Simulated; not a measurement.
# Th2N2Sb, r2SCAN: a self-consistent calculation at fixed positions

Program: an electronic-structure code (development build), plane waves with its own PAW datasets. The cell is a known structure type with other elements put in, at an estimated volume. It was generated, and needn't be a real material.

## Input

Lengths are in Å, energies in eV and positions fractional. Keys for the starting density, mixing and convergence are left out.

```yaml
crystal:
  lattice:
    - [0.0, 4.050984, 0.0]
    - [4.050984, 0.0, 0.0]
    - [2.025492, 2.025492, -6.410338]
  atoms:
    - { symbol: Th, position: [0.344, 0.344, 0.312] }
    - { symbol: Th, position: [0.656, 0.656, 0.688] }
    - { symbol: "N", position: [0.75, 0.25, 0.5] }
    - { symbol: "N", position: [0.25, 0.75, 0.5] }
    - { symbol: Sb, position: [0.0, 0.0, 0.0] }
kpoints:
  mp_grid: { grid: [5, 5, 3], shift: [0.5, 0.5, 0.0] }
magnetization:
  spin_polarized: false
scf:
  occupations: { method: fermi_dirac, width: 0.0136 }
  lower_state_search: "off"
hamiltonian:
  pseudopotentials: { kind: paw }
  xc: r2scan
basis:
  ecutwfc: 500
```

## Result

- Free energy: -33766.1241 eV per cell, -6753.2248 eV per atom (its zero depends on the PAW datasets)
- Energy extrapolated to zero smearing: -33766.1226 eV per cell
- Valence electrons: 49
- k-points at the start of the run: 24
- Spin: not polarised

Electrons near each atom are the smooth valence density's integral over a sphere (radii in Å: Th 1.40, N 1.02, Sb 1.40). The spheres may overlap, only waves up to 11 Å⁻¹ are summed, and the values aren't ionic charges.

| Atom | Electrons |
|---|---|
| Th 1 | 8.68 |
| Th 2 | 8.68 |
| N 3 | 5.00 |
| N 4 | 5.00 |
| Sb 5 | 13.20 |

Long-wave Fourier components of the smooth valence density, as its integral over the cell times exp(-iG·r), in electrons:

| h k l | d, Å | Re | Im |
|---|---|---|---|
| 0 0 1 | 6.410 | -3.26 | 0.00 |
| 0 1 0 | 3.863 | 4.31 | 0.00 |
| 0 1 1 | 3.863 | 4.31 | 0.00 |
| 1 0 0 | 3.863 | 4.31 | 0.00 |
| 1 0 1 | 3.863 | 4.31 | 0.00 |
| 0 0 2 | 3.205 | 10.6 | 0.00 |
| 0 1 2 | 2.940 | 16.0 | 0.00 |
| 0 1 -1 | 2.940 | 16.0 | 0.00 |
| 1 0 2 | 2.940 | 16.0 | 0.00 |
| 1 0 -1 | 2.940 | 16.0 | 0.00 |
| 1 1 1 | 2.865 | 8.69 | 0.00 |
| 1 -1 0 | 2.865 | 8.67 | 0.00 |
| 1 1 0 | 2.615 | 11.9 | 0.00 |
| 1 1 2 | 2.615 | 11.9 | 0.00 |

This state isn't known to be the ground state.
